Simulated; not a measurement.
# B6Cr2Gd, PBE: a self-consistent calculation at fixed positions

Program: an electronic-structure code (development build), plane waves with its own PAW datasets. The cell is a known structure type with other elements put in, at an estimated volume. It was generated, and needn't be a real material.

## Input

Lengths are in Å, energies in eV and positions fractional. Keys for the starting density, mixing and convergence are left out.

```yaml
crystal:
  lattice:
    - [-1.56946982, 3.27560981, 4.15675931]
    - [3.13893963, 0.0, 0.0]
    - [1.56946982, 3.27560981, -4.15675931]
  atoms:
    - { symbol: B, position: [0.5396, 0.3031, 0.9334] }
    - { symbol: B, position: [0.0666, 0.3031, 0.4604] }
    - { symbol: B, position: [0.4604, 0.6969, 0.0666] }
    - { symbol: B, position: [0.9334, 0.6969, 0.5396] }
    - { symbol: Cr, position: [0.3459, 0.8459, 0.6541] }
    - { symbol: Cr, position: [0.6541, 0.1541, 0.3459] }
    - { symbol: Gd, position: [0.0, 0.0, 0.0] }
    - { symbol: B, position: [0.6423, 0.5, 0.6423] }
    - { symbol: B, position: [0.3577, 0.5, 0.3577] }
kpoints:
  mp_grid: { grid: [4, 6, 4], shift: [0.5, 0.5, 0.5] }
magnetization:
  spin_polarized: true
scf:
  occupations: { method: fermi_dirac, width: 0.1292 }
hamiltonian:
  pseudopotentials: { kind: paw }
  xc: pbe
basis:
  ecutwfc: 420
```

## Result

- Free energy: -17028.4662 eV per cell, -1892.0518 eV per atom (its zero depends on the PAW datasets)
- Energy extrapolated to zero smearing: -17028.3509 eV per cell
- Valence electrons: 64
- k-points at the start of the run: 30
- Spin: collinear
- Total spin moment of the cell: about 6.5 μB

Electrons near each atom are the smooth valence density's integral over a sphere (radii in Å: B 1.15, Cr 1.40, Gd 1.40). The spheres may overlap, only waves up to 11 Å⁻¹ are summed, and the values aren't ionic charges. The spin moments are the program's own, from other spheres that don't overlap.

| Atom | Electrons | Spin moment, μB |
|---|---|---|
| B 1 | 3.30 | -0.01 |
| B 2 | 3.30 | -0.01 |
| B 3 | 3.30 | -0.01 |
| B 4 | 3.30 | -0.01 |
| Cr 5 | 14.26 | -0.14 |
| Cr 6 | 14.26 | -0.14 |
| Gd 7 | 15.86 | 6.85 |
| B 8 | 3.37 | -0.01 |
| B 9 | 3.37 | -0.01 |

Long-wave Fourier components of the smooth valence density, as its integral over the cell times exp(-iG·r), in electrons:

| h k l | d, Å | Re | Im |
|---|---|---|---|
| 0 0 1 | 5.146 | -2.28 | 0.00 |
| 1 0 0 | 5.146 | -2.28 | 0.00 |
| 1 0 -1 | 4.157 | 2.80 | 0.00 |
| 1 0 1 | 3.276 | 24.1 | 0.00 |
| 0 1 0 | 2.937 | 16.2 | 0.00 |
| 1 -1 -1 | 2.937 | 16.2 | 0.00 |
| 0 1 1 | 2.831 | -6.25 | 0.00 |
| 1 -1 0 | 2.831 | -6.25 | 0.00 |
| 0 0 2 | 2.573 | 5.81 | 0.00 |
| 2 0 0 | 2.573 | 5.81 | 0.00 |
| 1 0 -2 | 2.552 | 23.9 | 0.00 |
| 2 0 -1 | 2.552 | 23.9 | 0.00 |
| 0 1 -1 | 2.340 | 14.4 | 0.00 |
| 1 1 0 | 2.340 | 14.4 | 0.00 |

This state isn't known to be the ground state.
